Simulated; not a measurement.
# CrYSr2O6, r2SCAN +U: a self-consistent calculation at fixed positions

Program: an electronic-structure code (development build), plane waves with its own PAW datasets. The cell is a known structure type with other elements put in, at an estimated volume. It was generated, and needn't be a real material.

## Input

Lengths are in Å, energies in eV and positions fractional. Keys for the starting density, mixing and convergence are left out.

```yaml
crystal:
  lattice:
    - [0.0, 4.10422113, 4.10422113]
    - [4.10422113, 0.0, 4.10422113]
    - [4.10422113, 4.10422113, 0.0]
  atoms:
    - { symbol: Cr, position: [0.0, 0.0, 0.0], spin: 1.0 }
    - { symbol: "Y", position: [0.5, 0.5, 0.5] }
    - { symbol: Sr, position: [0.25, 0.25, 0.25] }
    - { symbol: Sr, position: [0.75, 0.75, 0.75] }
    - { symbol: O, position: [0.771671522, 0.228328478, 0.228328478] }
    - { symbol: O, position: [0.228328478, 0.771671522, 0.771671522] }
    - { symbol: O, position: [0.228328478, 0.771671522, 0.228328478] }
    - { symbol: O, position: [0.771671522, 0.228328478, 0.771671522] }
    - { symbol: O, position: [0.228328478, 0.228328478, 0.771671522] }
    - { symbol: O, position: [0.771671522, 0.771671522, 0.228328478] }
kpoints:
  mp_grid: { grid: [4, 4, 4], shift: [0.0, 0.0, 0.0] }
magnetization:
  spin_polarized: true
scf:
  occupations: { method: fermi_dirac, width: 0.0877 }
hamiltonian:
  pseudopotentials: { kind: paw }
  xc: r2scan
  hubbard:
    projectors: all-electron-ortho-atomic
    sites: [{ species: Cr, l: d, u_eff: 6.1 }]
basis:
  ecutwfc: 500
```

## Result

- Free energy: -17771.6828 eV per cell, -1777.1683 eV per atom (its zero depends on the PAW datasets)
- Energy extrapolated to zero smearing: -17771.6234 eV per cell
- Valence electrons: 81
- k-points at the start of the run: 36 (the crystal's symmetry wasn't imposed)
- Spin: collinear
- Total spin moment of the cell: about 1.1 μB

Electrons near each atom are the smooth valence density's integral over a sphere (radii in Å: Cr 1.40, Y 1.40, Sr 1.40, O 0.95). The spheres may overlap, only waves up to 11 Å⁻¹ are summed, and the values aren't ionic charges. The spin moments are the program's own, from other spheres that don't overlap.

| Atom | Electrons | Spin moment, μB |
|---|---|---|
| Cr 1 | 14.96 | 1.79 |
| Y 2 | 9.17 | 0.01 |
| Sr 3 | 7.95 | 0.01 |
| Sr 4 | 7.95 | 0.01 |
| O 5 | 5.71 | -0.18 |
| O 6 | 5.71 | -0.18 |
| O 7 | 5.71 | -0.18 |
| O 8 | 5.71 | -0.18 |
| O 9 | 5.71 | -0.18 |
| O 10 | 5.71 | -0.18 |

Eigenvalues of the Hubbard occupation matrices (spin up; spin down):

- Cr 1 3d: 0.28 0.43 0.43 0.97 0.97; 0.11 0.11 0.14 0.32 0.32

Long-wave Fourier components of the smooth valence density, as its integral over the cell times exp(-iG·r), in electrons:

| h k l | d, Å | Re | Im |
|---|---|---|---|
| 0 0 1 | 4.739 | 8.07 | 0.00 |
| 0 1 0 | 4.739 | 8.09 | 0.00 |
| 1 0 0 | 4.739 | 8.07 | 0.00 |
| 1 1 1 | 4.739 | 8.07 | 0.00 |
| 0 1 1 | 4.104 | 16.3 | 0.00 |
| 1 0 1 | 4.104 | 16.3 | 0.00 |
| 1 1 0 | 4.104 | 16.3 | 0.00 |
| 0 1 -1 | 2.902 | 14.6 | 0.00 |
| 1 0 -1 | 2.902 | 14.6 | 0.00 |
| 1 1 2 | 2.902 | 14.6 | 0.00 |
| 1 2 1 | 2.902 | 14.6 | 0.00 |
| 1 -1 0 | 2.902 | 14.6 | 0.00 |
| 2 1 1 | 2.902 | 14.6 | 0.00 |
| 0 1 2 | 2.475 | 2.77 | 0.00 |

This state isn't known to be the ground state.
